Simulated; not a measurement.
# F12Ni2Pt2, r2SCAN: a self-consistent calculation at fixed positions

Program: an electronic-structure code (development build), plane waves with its own PAW datasets. The cell is a known structure type with other elements put in, then strained and with its atoms displaced. It was generated, and needn't be a real material.

## Input

Lengths are in Å, energies in eV and positions fractional. Keys for the starting density, mixing and convergence are left out.

```yaml
crystal:
  lattice:
    - [2.376811, 4.32158, 0.023253]
    - [-4.785917, -0.029285, 0.02716]
    - [-2.345237, -1.318469, 9.229596]
  atoms:
    - { symbol: F, position: [0.397187, 0.293585, 0.150337] }
    - { symbol: F, position: [0.665024, 0.787752, 0.876022] }
    - { symbol: Ni, position: [0.000874, 0.044585, 0.998397] }
    - { symbol: Ni, position: [0.490752, 0.502376, 0.479345] }
    - { symbol: F, position: [0.765818, 0.960902, 0.110241] }
    - { symbol: F, position: [0.255117, 0.008607, 0.866375] }
    - { symbol: F, position: [0.4668, 0.843001, 0.377668] }
    - { symbol: F, position: [0.572535, 0.158639, 0.630693] }
    - { symbol: F, position: [0.994171, 0.543544, 0.127792] }
    - { symbol: F, position: [0.024372, 0.390757, 0.861868] }
    - { symbol: F, position: [0.04535, 0.193603, 0.36677] }
    - { symbol: F, position: [0.898511, 0.787001, 0.634652] }
    - { symbol: F, position: [0.73595, 0.444927, 0.378148] }
    - { symbol: F, position: [0.242379, 0.484227, 0.622772] }
    - { symbol: Pt, position: [0.746719, 0.20356, 0.263339] }
    - { symbol: Pt, position: [0.295936, 0.812701, 0.769577] }
kpoints:
  mp_grid: { grid: [4, 4, 2], shift: [0.5, 0.5, 0.5] }
magnetization:
  spin_polarized: false
scf:
  occupations: { method: fermi_dirac, width: 0.0402 }
  lower_state_search: "off"
hamiltonian:
  pseudopotentials: { kind: paw }
  xc: r2scan
basis:
  ecutwfc: 500
```

## Result

- Free energy: -46462.9660 eV per cell, -2903.9354 eV per atom (its zero depends on the PAW datasets)
- Energy extrapolated to zero smearing: -46462.9275 eV per cell
- Valence electrons: 156
- k-points at the start of the run: 16
- Spin: not polarised

Electrons near each atom are the smooth valence density's integral over a sphere (radii in Å: F 0.96, Ni 1.38, Pt 1.40). The spheres may overlap, only waves up to 11 Å⁻¹ are summed, and the values aren't ionic charges.

| Atom | Electrons |
|---|---|
| F 1 | 6.74 |
| F 2 | 6.78 |
| Ni 3 | 18.87 |
| Ni 4 | 18.08 |
| F 5 | 6.87 |
| F 6 | 7.18 |
| F 7 | 6.87 |
| F 8 | 6.71 |
| F 9 | 6.75 |
| F 10 | 6.81 |
| F 11 | 7.16 |
| F 12 | 6.67 |
| F 13 | 6.86 |
| F 14 | 6.67 |
| Pt 15 | 18.88 |
| Pt 16 | 18.40 |

Long-wave Fourier components of the smooth valence density, as its integral over the cell times exp(-iG·r), in electrons:

| h k l | d, Å | Re | Im |
|---|---|---|---|
| 0 0 1 | 9.227 | 0.10 | -1.46 |
| 0 0 2 | 4.614 | -0.64 | 9.89 |
| 1 0 0 | 4.270 | -0.31 | 3.82 |
| 1 -1 -1 | 4.134 | -3.78 | 5.52 |
| 0 1 0 | 4.125 | 7.65 | -7.93 |
| 1 0 -1 | 4.085 | 4.24 | -2.47 |
| 1 -1 0 | 4.019 | 2.93 | 12.4 |
| 0 1 1 | 4.014 | 2.14 | 6.41 |
| 1 0 1 | 3.694 | 60.7 | -1.80 |
| 1 -1 -2 | 3.567 | 56.7 | 8.61 |
| 0 1 -1 | 3.559 | 59.4 | -6.01 |
| 1 0 -2 | 3.362 | 1.01 | 5.04 |
| 1 -1 1 | 3.356 | 7.13 | 1.70 |
| 0 1 2 | 3.355 | -8.75 | 3.40 |

This state isn't known to be the ground state.
